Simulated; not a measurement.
# Li2Ta2Ge2O10, r2SCAN: a self-consistent calculation at fixed positions

Program: an electronic-structure code (development build), plane waves with its own PAW datasets. The cell is a slab in vacuum. It was generated, and needn't be a real material.

## Input

Lengths are in Å, energies in eV and positions fractional. Keys for the starting density, mixing and convergence are left out.

```yaml
crystal:
  lattice:
    - [5.510547, 0.0, 0.0]
    - [-0.353517, -5.532215, 0.0]
    - [0.0, 0.0, 23.20382725]
  atoms:
    - { symbol: Li, position: [0.819866, 0.433345, 0.4190952] }
    - { symbol: Li, position: [0.662584, 0.038192, 0.56343752] }
    - { symbol: Ta, position: [0.498367, 0.476241, 0.63368112] }
    - { symbol: Ta, position: [0.224082, 0.238217, 0.49509568] }
    - { symbol: Ge, position: [0.99717, 0.707569, 0.56118219] }
    - { symbol: Ge, position: [0.467246, 0.735042, 0.41839992] }
    - { symbol: O, position: [0.052886, 0.159271, 0.42606831] }
    - { symbol: O, position: [0.416494, 0.288173, 0.5615267] }
    - { symbol: O, position: [0.769572, 0.76364, 0.39211218] }
    - { symbol: O, position: [0.467319, 0.451167, 0.45174932] }
    - { symbol: O, position: [0.703994, 0.690047, 0.59345973] }
    - { symbol: O, position: [0.0172, 0.976269, 0.53186783] }
    - { symbol: O, position: [0.21524, 0.683767, 0.61535049] }
    - { symbol: O, position: [0.033859, 0.497768, 0.50550059] }
    - { symbol: O, position: [0.258408, 0.77358, 0.36631888] }
    - { symbol: O, position: [0.441195, 0.965082, 0.47250196] }
kpoints:
  mp_grid: { grid: [4, 3, 1], shift: [0.0, 0.0, 0.0] }
magnetization:
  spin_polarized: false
scf:
  occupations: { method: fermi_dirac, width: 0.0307 }
  lower_state_search: "off"
hamiltonian:
  pseudopotentials: { kind: paw }
  xc: r2scan
efield:
  axis: 3
  dipole_correction: true
basis:
  ecutwfc: 500
```

## Result

- Free energy: -34586.9333 eV per cell, -2161.6833 eV per atom (its zero depends on the PAW datasets)
- Energy extrapolated to zero smearing: -34586.9133 eV per cell
- Valence electrons: 120
- k-points at the start of the run: 7
- Spin: not polarised

Electrons near each atom are the smooth valence density's integral over a sphere (radii in Å: Li 1.40, Ta 1.40, Ge 1.40, O 0.95). The spheres may overlap, only waves up to 11 Å⁻¹ are summed, and the values aren't ionic charges.

| Atom | Electrons |
|---|---|
| Li 1 | 3.05 |
| Li 2 | 2.92 |
| Ta 3 | 11.30 |
| Ta 4 | 12.27 |
| Ge 5 | 15.29 |
| Ge 6 | 15.00 |
| O 7 | 5.58 |
| O 8 | 5.81 |
| O 9 | 5.53 |
| O 10 | 5.83 |
| O 11 | 5.87 |
| O 12 | 5.95 |
| O 13 | 5.76 |
| O 14 | 5.89 |
| O 15 | 5.51 |
| O 16 | 5.76 |

Long-wave Fourier components of the smooth valence density, as its integral over the cell times exp(-iG·r), in electrons:

| h k l | d, Å | Re | Im |
|---|---|---|---|
| 0 0 1 | 23.204 | -104 | 4.28 |
| 0 0 2 | 11.602 | 64.0 | -4.95 |
| 0 0 3 | 7.735 | -19.7 | 1.96 |
| 0 0 4 | 5.801 | -11.5 | 1.57 |
| 0 1 0 | 5.532 | -14.3 | 21.9 |
| 1 0 0 | 5.499 | -7.60 | -17.8 |
| 0 1 1 | 5.381 | 13.1 | -25.7 |
| 0 1 -1 | 5.381 | 7.15 | -6.12 |
| 1 0 1 | 5.351 | 2.12 | 17.2 |
| 1 0 -1 | 5.351 | 5.32 | 15.1 |
| 0 1 2 | 4.994 | -3.21 | 13.9 |
| 0 1 -2 | 4.994 | 2.24 | -12.0 |
| 1 0 2 | 4.969 | 7.58 | -18.2 |
| 1 0 -2 | 4.969 | 2.73 | -6.76 |

This state isn't known to be the ground state.
